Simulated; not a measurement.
# S2K3NaF8, a composed functional: a self-consistent calculation at fixed positions

Program: an electronic-structure code (development build), plane waves with its own PAW datasets. The cell is a known structure type with other elements put in, at an estimated volume. It was generated, and needn't be a real material.

## Input

Lengths are in Å, energies in eV and positions fractional. Keys for the starting density, mixing and convergence are left out.

```yaml
crystal:
  lattice:
    - [6.064773, 0.0, 0.0]
    - [-3.032387, 5.252252, 0.0]
    - [0.0, 0.0, 7.755023]
  atoms:
    - { symbol: S, position: [0.3333, 0.6667, 0.27241] }
    - { symbol: S, position: [0.6667, 0.3333, 0.72759] }
    - { symbol: K, position: [0.3333, 0.6667, 0.824] }
    - { symbol: K, position: [0.6667, 0.3333, 0.176] }
    - { symbol: K, position: [0.0, 0.0, 0.5] }
    - { symbol: Na, position: [0.0, 0.0, 0.0] }
    - { symbol: F, position: [0.3333, 0.6667, 0.4852] }
    - { symbol: F, position: [0.6667, 0.3333, 0.5148] }
    - { symbol: F, position: [0.1842, 0.3685, 0.1965] }
    - { symbol: F, position: [0.6315, 0.8157, 0.1965] }
    - { symbol: F, position: [0.1843, 0.8158, 0.1965] }
    - { symbol: F, position: [0.3685, 0.1842, 0.8035] }
    - { symbol: F, position: [0.8157, 0.6315, 0.8035] }
    - { symbol: F, position: [0.8158, 0.1843, 0.8035] }
kpoints:
  mp_grid: { grid: [4, 4, 3], shift: [0.0, 0.0, 0.0] }
magnetization:
  spin_polarized: false
scf:
  occupations: { method: fermi_dirac }
  lower_state_search: "off"
hamiltonian:
  pseudopotentials: { kind: paw }
  xc: { exchange: { slater: 0.13, pbe: 0.87 }, correlation: pbe }
basis:
  ecutwfc: 420
```

## Result

- Free energy: -14293.7571 eV per cell, -1020.9826 eV per atom (its zero depends on the PAW datasets)
- Energy extrapolated to zero smearing: -14293.5577 eV per cell
- Valence electrons: 104
- k-points at the start of the run: 17
- Spin: not polarised

Electrons near each atom are the smooth valence density's integral over a sphere (radii in Å: S 1.32, K 1.40, Na 1.40, F 0.96). The spheres may overlap, only waves up to 11 Å⁻¹ are summed, and the values aren't ionic charges.

| Atom | Electrons |
|---|---|
| S 1 | 7.39 |
| S 2 | 7.39 |
| K 3 | 7.83 |
| K 4 | 7.83 |
| K 5 | 7.79 |
| Na 6 | 8.33 |
| F 7 | 6.78 |
| F 8 | 6.78 |
| F 9 | 6.78 |
| F 10 | 6.78 |
| F 11 | 6.78 |
| F 12 | 6.78 |
| F 13 | 6.78 |
| F 14 | 6.78 |

Long-wave Fourier components of the smooth valence density, as its integral over the cell times exp(-iG·r), in electrons:

| h k l | d, Å | Re | Im |
|---|---|---|---|
| 0 0 1 | 7.755 | 6.03 | 0.00 |
| 1 0 0 | 5.252 | -1.30 | 0.00 |
| 0 1 0 | 5.252 | -1.30 | 0.00 |
| 1 -1 0 | 5.252 | -1.32 | 0.00 |
| 0 1 1 | 4.349 | 15.8 | 0.00 |
| 0 1 -1 | 4.349 | -4.83 | 0.00 |
| 1 0 1 | 4.349 | -4.83 | 0.00 |
| 1 0 -1 | 4.349 | 15.8 | 0.00 |
| 1 -1 1 | 4.349 | 15.8 | 0.00 |
| 1 -1 -1 | 4.349 | -4.83 | 0.00 |
| 0 0 2 | 3.877 | -17.0 | 0.00 |
| 0 1 2 | 3.119 | 8.30 | 0.00 |
| 0 1 -2 | 3.119 | 13.6 | 0.00 |
| 1 0 2 | 3.119 | 13.6 | 0.00 |

This state isn't known to be the ground state.
